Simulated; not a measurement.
# NdPd2P2, a composed functional: a self-consistent calculation at fixed positions

Program: an electronic-structure code (development build), plane waves with its own PAW datasets. The cell is a crystal's, with a point defect. It was generated, and needn't be a real material.

## Input

Lengths are in Å, energies in eV and positions fractional. Keys for the starting density, mixing and convergence are left out.

```yaml
crystal:
  lattice:
    - [2.102741, 3.635635, -0.002767]
    - [-2.088187, 3.627232, 0.015728]
    - [-0.033652, 0.013615, 7.659186]
  atoms:
    - { symbol: Nd, position: [0.016431, 0.021241, 0.977062] }
    - { symbol: Pd, position: [0.623416, 0.6252, 0.747678] }
    - { symbol: Pd, position: [0.346573, 0.347146, 0.24358] }
    - { symbol: P, position: [0.358777, 0.372504, 0.772847] }
    - { symbol: P, position: [0.643198, 0.702798, 0.214583] }
kpoints:
  mp_grid: { grid: [5, 5, 3], shift: [0.5, 0.5, 0.0] }
magnetization:
  spin_polarized: false
scf:
  occupations: { method: fermi_dirac }
  lower_state_search: standard
hamiltonian:
  pseudopotentials: { kind: paw }
  xc: { exchange: r2scan, correlation: pbesol }
basis:
  ecutwfc: 500
```

## Result

- Free energy: -22865.5083 eV per cell, -4573.1017 eV per atom (its zero depends on the PAW datasets)
- Energy extrapolated to zero smearing: -22865.3531 eV per cell
- Valence electrons: 60
- k-points at the start of the run: 38
- Spin: not polarised

Electrons near each atom are the smooth valence density's integral over a sphere (radii in Å: Nd 1.40, Pd 1.40, P 1.39). The spheres may overlap, only waves up to 11 Å⁻¹ are summed, and the values aren't ionic charges.

| Atom | Electrons |
|---|---|
| Nd 1 | 11.59 |
| Pd 2 | 17.78 |
| Pd 3 | 17.34 |
| P 4 | 5.67 |
| P 5 | 4.64 |

Long-wave Fourier components of the smooth valence density, as its integral over the cell times exp(-iG·r), in electrons:

| h k l | d, Å | Re | Im |
|---|---|---|---|
| 0 0 1 | 7.659 | 14.0 | 1.81 |
| 0 0 2 | 3.829 | -24.0 | 0.57 |
| 1 0 0 | 3.636 | -12.2 | -2.48 |
| 1 1 0 | 3.631 | 1.76 | -2.31 |
| 0 1 0 | 3.623 | -11.5 | -2.00 |
| 1 0 -1 | 3.292 | 21.9 | -0.34 |
| 0 1 1 | 3.287 | -8.84 | -2.80 |
| 1 1 1 | 3.286 | 27.0 | 5.35 |
| 1 0 1 | 3.277 | -9.16 | -1.99 |
| 1 1 -1 | 3.277 | -14.2 | -7.56 |
| 0 1 -1 | 3.264 | 21.7 | 0.29 |
| 1 0 -2 | 2.645 | 19.8 | -1.57 |
| 0 1 2 | 2.644 | 20.2 | 2.42 |
| 1 1 2 | 2.640 | 9.34 | 1.26 |

This state isn't known to be the ground state.
